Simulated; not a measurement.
# EuCl2, r2SCAN +U with spin-orbit coupling: a self-consistent calculation at fixed positions

Program: an electronic-structure code (development build), plane waves with its own PAW datasets. The cell is a known structure type with other elements put in, at an estimated volume. It was generated, and needn't be a real material.

## Input

Lengths are in Å, energies in eV and positions fractional. Keys for the starting density, mixing and convergence are left out.

```yaml
crystal:
  lattice:
    - [0.0, 3.52385804, 3.52385804]
    - [3.52385804, 0.0, 3.52385804]
    - [3.52385804, 3.52385804, 0.0]
  atoms:
    - { symbol: Eu, position: [0.0, 0.0, 0.0] }
    - { symbol: Cl, position: [0.25, 0.25, 0.25] }
    - { symbol: Cl, position: [0.75, 0.75, 0.75] }
kpoints:
  mp_grid: { grid: [5, 5, 5], shift: [0.0, 0.0, 0.0] }
magnetization:
  noncollinear: true
  spin_orbit: true
scf:
  occupations: { method: fermi_dirac, width: 0.0107 }
hamiltonian:
  pseudopotentials: { kind: paw_fr }
  xc: r2scan
  hubbard:
    projectors: all-electron-ortho-atomic
    sites: [{ species: Eu, l: f, u: 3.5, j: 0.82 }]
basis:
  ecutwfc: 500
```

## Result

- Free energy: -10929.8421 eV per cell, -3643.2807 eV per atom (its zero depends on the PAW datasets)
- Energy extrapolated to zero smearing: -10929.8356 eV per cell
- Valence electrons: 31
- k-points at the start of the run: 63 (the crystal's symmetry wasn't imposed)
- Spin: spinor wavefunctions, with every site's spin moment under 0.01 μB

Electrons near each atom are the smooth valence density's integral over a sphere (radii in Å: Eu 1.40, Cl 1.28). The spheres may overlap, only waves up to 11 Å⁻¹ are summed, and the values aren't ionic charges.

| Atom | Electrons |
|---|---|
| Eu 1 | 14.68 |
| Cl 2 | 6.26 |
| Cl 3 | 6.26 |

Eigenvalues of the Hubbard occupation matrices (spin and orbital together):

- Eu 1 4f: 0.00 0.00 0.00 0.00 0.01 0.01 0.45 0.45 1.00 1.00 1.00 1.00 1.00 1.00

Long-wave Fourier components of the smooth valence density, as the integral over the cell of the density times exp(-iG·r), in electrons:

| h k l | d, Å | Re | Im |
|---|---|---|---|
| 0 0 1 | 4.069 | 12.0 | 0.00 |
| 0 1 0 | 4.069 | 12.0 | 0.00 |
| 1 0 0 | 4.069 | 12.0 | 0.00 |
| 1 1 1 | 4.069 | 12.0 | 0.00 |
| 0 1 1 | 3.524 | 2.36 | 0.00 |
| 1 0 1 | 3.524 | 2.36 | 0.00 |
| 1 1 0 | 3.524 | 2.36 | 0.00 |
| 0 1 -1 | 2.492 | 13.3 | 0.00 |
| 1 0 -1 | 2.492 | 13.3 | 0.00 |
| 1 1 2 | 2.492 | 13.3 | 0.00 |
| 1 2 1 | 2.492 | 13.3 | 0.00 |
| 1 -1 0 | 2.492 | 13.3 | 0.00 |
| 2 1 1 | 2.492 | 13.3 | 0.00 |
| 1 2 2 | 2.125 | 6.65 | 0.00 |

A later search on this cell and these settings reached a state 2249 meV per atom lower, so the state above isn't the ground state.
